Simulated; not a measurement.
# Cl6Bi2Ag2, r2SCAN: a self-consistent calculation at fixed positions

Program: an electronic-structure code (development build), plane waves with its own PAW datasets. The cell is a known structure type with other elements put in, at an estimated volume. It was generated, and needn't be a real material.

## Input

Lengths are in Å, energies in eV and positions fractional. Keys for the starting density, mixing and convergence are left out.

```yaml
crystal:
  lattice:
    - [6.85685, 0.0, 0.0]
    - [-3.428425, 5.938207, 0.0]
    - [0.0, -3.958801, 6.530685]
  atoms:
    - { symbol: Cl, position: [0.5375, 0.479, 0.7815] }
    - { symbol: Cl, position: [0.3025, 0.84, 0.7815] }
    - { symbol: Cl, position: [0.9415, 0.244, 0.7815] }
    - { symbol: Cl, position: [0.4625, 0.521, 0.2185] }
    - { symbol: Cl, position: [0.6975, 0.16, 0.2185] }
    - { symbol: Cl, position: [0.0585, 0.756, 0.2185] }
    - { symbol: Bi, position: [0.3404, 0.6808, 0.0212] }
    - { symbol: Bi, position: [0.6596, 0.3192, 0.9788] }
    - { symbol: Ag, position: [0.1312, 0.2624, 0.3936] }
    - { symbol: Ag, position: [0.8688, 0.7376, 0.6064] }
kpoints:
  mp_grid: { grid: [3, 4, 3], shift: [0.0, 0.5, 0.5] }
magnetization:
  spin_polarized: false
scf:
  occupations: { method: fermi_dirac, width: 0.0231 }
  lower_state_search: "off"
hamiltonian:
  pseudopotentials: { kind: paw }
  xc: r2scan
basis:
  ecutwfc: 500
```

## Result

- Free energy: -46533.7999 eV per cell, -4653.3800 eV per atom (its zero depends on the PAW datasets)
- Energy extrapolated to zero smearing: -46533.7953 eV per cell
- Valence electrons: 110
- k-points at the start of the run: 18
- Spin: not polarised

Electrons near each atom are the smooth valence density's integral over a sphere (radii in Å: Cl 1.28, Bi 1.40, Ag 1.40). The spheres may overlap, only waves up to 11 Å⁻¹ are summed, and the values aren't ionic charges.

| Atom | Electrons |
|---|---|
| Cl 1 | 6.30 |
| Cl 2 | 6.30 |
| Cl 3 | 6.30 |
| Cl 4 | 6.30 |
| Cl 5 | 6.30 |
| Cl 6 | 6.30 |
| Bi 7 | 12.83 |
| Bi 8 | 12.83 |
| Ag 9 | 17.83 |
| Ag 10 | 17.83 |

Long-wave Fourier components of the smooth valence density, as its integral over the cell times exp(-iG·r), in electrons:

| h k l | d, Å | Re | Im |
|---|---|---|---|
| 0 0 1 | 6.531 | 5.00 | 0.00 |
| 0 1 -1 | 5.683 | 5.66 | 0.00 |
| 1 0 0 | 5.683 | 5.65 | 0.00 |
| 1 -1 0 | 5.683 | 5.65 | 0.00 |
| 1 -1 1 | 5.078 | -16.8 | 0.00 |
| 0 1 0 | 5.078 | -16.8 | 0.00 |
| 1 0 -1 | 5.078 | -16.8 | 0.00 |
| 0 1 -2 | 3.779 | -38.6 | 0.00 |
| 1 0 1 | 3.779 | -38.6 | 0.00 |
| 1 -1 -1 | 3.779 | -38.6 | 0.00 |
| 1 1 -1 | 3.428 | 34.0 | 0.00 |
| 1 -2 1 | 3.428 | 34.0 | 0.00 |
| 2 -1 0 | 3.428 | 34.0 | 0.00 |
| 0 1 1 | 3.271 | -18.5 | 0.00 |

This state isn't known to be the ground state.
